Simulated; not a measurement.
# K2S2Rb2, PBEsol: a self-consistent calculation at fixed positions

Program: an electronic-structure code (development build), plane waves with its own PAW datasets. The cell is a known structure type with other elements put in, at an estimated volume, with no exact symmetry. It was generated, and needn't be a real material.

## Input

Lengths are in Å, energies in eV and positions fractional. Keys for the starting density, mixing and convergence are left out.

```yaml
crystal:
  lattice:
    - [4.78589604, 0.01139284, -0.00187622]
    - [0.01139284, 4.87035603, -0.00162224]
    - [-0.00307684, -0.00266124, 8.1383696]
  atoms:
    - { symbol: K, position: [0.958615, 0.024516, 0.001122] }
    - { symbol: K, position: [0.52268, 0.538789, 0.038799] }
    - { symbol: S, position: [0.00088, 0.443726, 0.195313] }
    - { symbol: S, position: [0.556878, 0.949931, 0.826718] }
    - { symbol: Rb, position: [0.987201, 0.588339, 0.663931] }
    - { symbol: Rb, position: [0.542835, 0.044632, 0.352007] }
kpoints:
  mp_grid: { grid: [4, 4, 3], shift: [0.0, 0.5, 0.0] }
magnetization:
  spin_polarized: false
scf:
  occupations: { method: fermi_dirac, width: 0.0313 }
  lower_state_search: "off"
hamiltonian:
  pseudopotentials: { kind: paw }
  xc: pbesol
basis:
  ecutwfc: 420
```

## Result

- Free energy: -11239.7458 eV per cell, -1873.2910 eV per atom (its zero depends on the PAW datasets)
- Energy extrapolated to zero smearing: -11239.7458 eV per cell
- Valence electrons: 48
- k-points at the start of the run: 24
- Spin: not polarised

Electrons near each atom are the smooth valence density's integral over a sphere (radii in Å: K 1.40, S 1.32, Rb 1.40). The spheres may overlap, only waves up to 11 Å⁻¹ are summed, and the values aren't ionic charges.

| Atom | Electrons |
|---|---|
| K 1 | 8.13 |
| K 2 | 8.05 |
| S 3 | 5.34 |
| S 4 | 5.37 |
| Rb 5 | 7.47 |
| Rb 6 | 7.46 |

Long-wave Fourier components of the smooth valence density, as the integral over the cell of the density times exp(-iG·r), in electrons:

| h k l | d, Å | Re | Im |
|---|---|---|---|
| 0 0 1 | 8.138 | 11.8 | -1.87 |
| 0 1 0 | 4.870 | 0.88 | 2.04 |
| 1 0 0 | 4.786 | 0.36 | 6.51 |
| 0 1 -1 | 4.180 | 6.14 | -0.14 |
| 0 1 1 | 4.178 | -6.03 | 0.19 |
| 1 0 -1 | 4.127 | 0.25 | -1.26 |
| 1 0 1 | 4.124 | -0.29 | 5.32 |
| 0 0 2 | 4.069 | 1.97 | -1.85 |
| 1 1 0 | 3.422 | -4.08 | 2.22 |
| 1 -1 0 | 3.406 | -3.66 | 3.11 |
| 1 1 -1 | 3.155 | 13.5 | -2.50 |
| 1 1 1 | 3.153 | 10.7 | -5.66 |
| 1 -1 -1 | 3.142 | 10.8 | 5.45 |
| 1 -1 1 | 3.142 | 14.2 | 4.89 |

This state isn't known to be the ground state.
